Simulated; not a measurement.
# Rh6Co3Sn3, r2SCAN: a self-consistent calculation at fixed positions

Program: an electronic-structure code (development build), plane waves with its own PAW datasets. The cell is a slab in vacuum. It was generated, and needn't be a real material.

## Input

Lengths are in Å, energies in eV and positions fractional. Keys for the starting density, mixing and convergence are left out.

```yaml
crystal:
  lattice:
    - [4.386357, 0.0, 0.0]
    - [2.205911, 3.763649, 0.0]
    - [0.0, 0.0, 26.78009538]
  atoms:
    - { symbol: Rh, position: [0.424328, 0.362419, 0.34679576] }
    - { symbol: Rh, position: [0.739906, 0.689595, 0.48529114] }
    - { symbol: Rh, position: [0.013218, 0.036207, 0.61610508] }
    - { symbol: Rh, position: [0.010429, 0.058807, 0.41971574] }
    - { symbol: Rh, position: [0.395302, 0.350455, 0.54573129] }
    - { symbol: Rh, position: [0.651702, 0.733159, 0.68260009] }
    - { symbol: Co, position: [0.041383, 0.028155, 0.31739992] }
    - { symbol: Co, position: [0.381597, 0.361596, 0.44686901] }
    - { symbol: Co, position: [0.659203, 0.737418, 0.57694008] }
    - { symbol: Sn, position: [0.693032, 0.719524, 0.38398942] }
    - { symbol: Sn, position: [0.037731, 0.045027, 0.51605808] }
    - { symbol: Sn, position: [0.363124, 0.393381, 0.65066068] }
kpoints:
  mp_grid: { grid: [5, 5, 1], shift: [0.5, 0.5, 0.0] }
magnetization:
  spin_polarized: false
scf:
  occupations: { method: fermi_dirac }
  lower_state_search: "off"
hamiltonian:
  pseudopotentials: { kind: paw }
  xc: r2scan
efield:
  axis: 3
  dipole_correction: true
basis:
  ecutwfc: 500
```

## Result

- Free energy: -71997.2186 eV per cell, -5999.7682 eV per atom (its zero depends on the PAW datasets)
- Energy extrapolated to zero smearing: -71996.8404 eV per cell
- Valence electrons: 195
- k-points at the start of the run: 13
- Spin: not polarised

Electrons near each atom are the smooth valence density's integral over a sphere (radii in Å: Rh 1.40, Co 1.39, Sn 1.40). The spheres may overlap, only waves up to 11 Å⁻¹ are summed, and the values aren't ionic charges.

| Atom | Electrons |
|---|---|
| Rh 1 | 16.27 |
| Rh 2 | 16.45 |
| Rh 3 | 16.29 |
| Rh 4 | 16.43 |
| Rh 5 | 16.43 |
| Rh 6 | 16.10 |
| Co 7 | 16.23 |
| Co 8 | 16.64 |
| Co 9 | 16.65 |
| Sn 10 | 12.46 |
| Sn 11 | 12.65 |
| Sn 12 | 12.47 |

Long-wave Fourier components of the smooth valence density, as its integral over the cell times exp(-iG·r), in electrons:

| h k l | d, Å | Re | Im |
|---|---|---|---|
| 0 0 1 | 26.780 | -147 | -1.83 |
| 0 0 2 | 13.390 | 46.2 | 1.71 |
| 0 0 3 | 8.927 | 25.7 | 0.50 |
| 0 0 4 | 6.695 | -29.0 | -2.56 |
| 0 0 5 | 5.356 | -4.59 | 1.76 |
| 0 0 6 | 4.463 | 20.5 | 1.87 |
| 0 0 7 | 3.826 | -1.76 | -4.66 |
| 1 1 0 | 3.795 | 6.67 | 1.44 |
| 1 0 0 | 3.784 | -8.80 | 5.70 |
| 0 1 0 | 3.764 | 5.87 | -1.39 |
| 1 1 1 | 3.758 | 3.71 | -20.3 |
| 1 1 -1 | 3.758 | -8.32 | 14.0 |
| 1 0 1 | 3.747 | -2.87 | -16.9 |
| 1 0 -1 | 3.747 | 17.0 | 7.30 |

This state isn't known to be the ground state.
